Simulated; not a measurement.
# Sb12Co4, PBE: a self-consistent calculation at fixed positions

Program: an electronic-structure code (development build), plane waves with its own PAW datasets. The cell is strained, with displaced atoms. It was generated, and needn't be a real material.

## Input

Lengths are in Å, energies in eV and positions fractional. Keys for the starting density, mixing and convergence are left out.

```yaml
crystal:
  lattice:
    - [-4.557805, 4.503925, 4.58451]
    - [4.450647, -4.49817, 4.471597]
    - [4.74986, 4.690225, -4.578755]
  atoms:
    - { symbol: Sb, position: [0.493316, 0.336226, 0.163824] }
    - { symbol: Sb, position: [0.172133, 0.33443, 0.84605] }
    - { symbol: Sb, position: [0.513368, 0.662575, 0.837795] }
    - { symbol: Sb, position: [0.825162, 0.672316, 0.15548] }
    - { symbol: Sb, position: [0.155798, 0.49447, 0.341532] }
    - { symbol: Sb, position: [0.841579, 0.18153, 0.342011] }
    - { symbol: Sb, position: [0.844255, 0.514531, 0.66142] }
    - { symbol: Sb, position: [0.162376, 0.824929, 0.662759] }
    - { symbol: Sb, position: [0.334759, 0.153326, 0.4901] }
    - { symbol: Sb, position: [0.334957, 0.84209, 0.177392] }
    - { symbol: Sb, position: [0.667047, 0.845557, 0.506035] }
    - { symbol: Sb, position: [0.666466, 0.158438, 0.820217] }
    - { symbol: Co, position: [0.496032, 0.495381, 0.496543] }
    - { symbol: Co, position: [0.015285, 0.00382, 0.500785] }
    - { symbol: Co, position: [0.499301, 0.008584, 0.005826] }
    - { symbol: Co, position: [0.001756, 0.502934, 0.002638] }
kpoints:
  mp_grid: { grid: [3, 3, 3], shift: [0.0, 0.5, 0.5] }
magnetization:
  spin_polarized: false
scf:
  occupations: { method: fermi_dirac }
  lower_state_search: "off"
hamiltonian:
  pseudopotentials: { kind: paw }
  xc: pbe
basis:
  ecutwfc: 420
```

## Result

- Free energy: -98320.9095 eV per cell, -6145.0568 eV per atom (its zero depends on the PAW datasets)
- Energy extrapolated to zero smearing: -98320.8880 eV per cell
- Valence electrons: 248
- k-points at the start of the run: 14
- Spin: not polarised

Electrons near each atom are the smooth valence density's integral over a sphere (radii in Å: Sb 1.40, Co 1.39). The spheres may overlap, only waves up to 11 Å⁻¹ are summed, and the values aren't ionic charges.

| Atom | Electrons |
|---|---|
| Sb 1 | 13.13 |
| Sb 2 | 13.11 |
| Sb 3 | 13.11 |
| Sb 4 | 13.12 |
| Sb 5 | 13.14 |
| Sb 6 | 13.13 |
| Sb 7 | 13.12 |
| Sb 8 | 13.15 |
| Sb 9 | 13.18 |
| Sb 10 | 13.15 |
| Sb 11 | 13.11 |
| Sb 12 | 13.12 |
| Co 13 | 16.99 |
| Co 14 | 16.99 |
| Co 15 | 16.90 |
| Co 16 | 16.92 |

Long-wave Fourier components of the smooth valence density, as the integral over the cell of the density times exp(-iG·r), in electrons:

| h k l | d, Å | Re | Im |
|---|---|---|---|
| 0 0 1 | 6.639 | -14.5 | -1.16 |
| 1 0 -1 | 6.528 | -11.3 | 0.57 |
| 1 0 0 | 6.456 | -11.9 | -1.57 |
| 0 1 -1 | 6.443 | -12.1 | 0.58 |
| 0 1 0 | 6.376 | -11.9 | -0.67 |
| 1 -1 0 | 6.367 | -12.7 | -2.70 |
| 1 -1 -1 | 4.596 | -51.7 | -0.38 |
| 1 -1 1 | 4.594 | -53.3 | 0.95 |
| 1 1 -1 | 4.527 | -55.3 | 1.54 |
| 1 0 -2 | 3.826 | -11.2 | -2.45 |
| 0 1 -2 | 3.808 | -16.4 | 0.36 |
| 1 0 1 | 3.782 | -14.3 | 2.47 |
| 1 1 -2 | 3.768 | -15.6 | -1.47 |
| 0 1 1 | 3.767 | -14.3 | 0.40 |

This state isn't known to be the ground state. Spin polarisation was switched off, and a magnetic state may lie much lower.
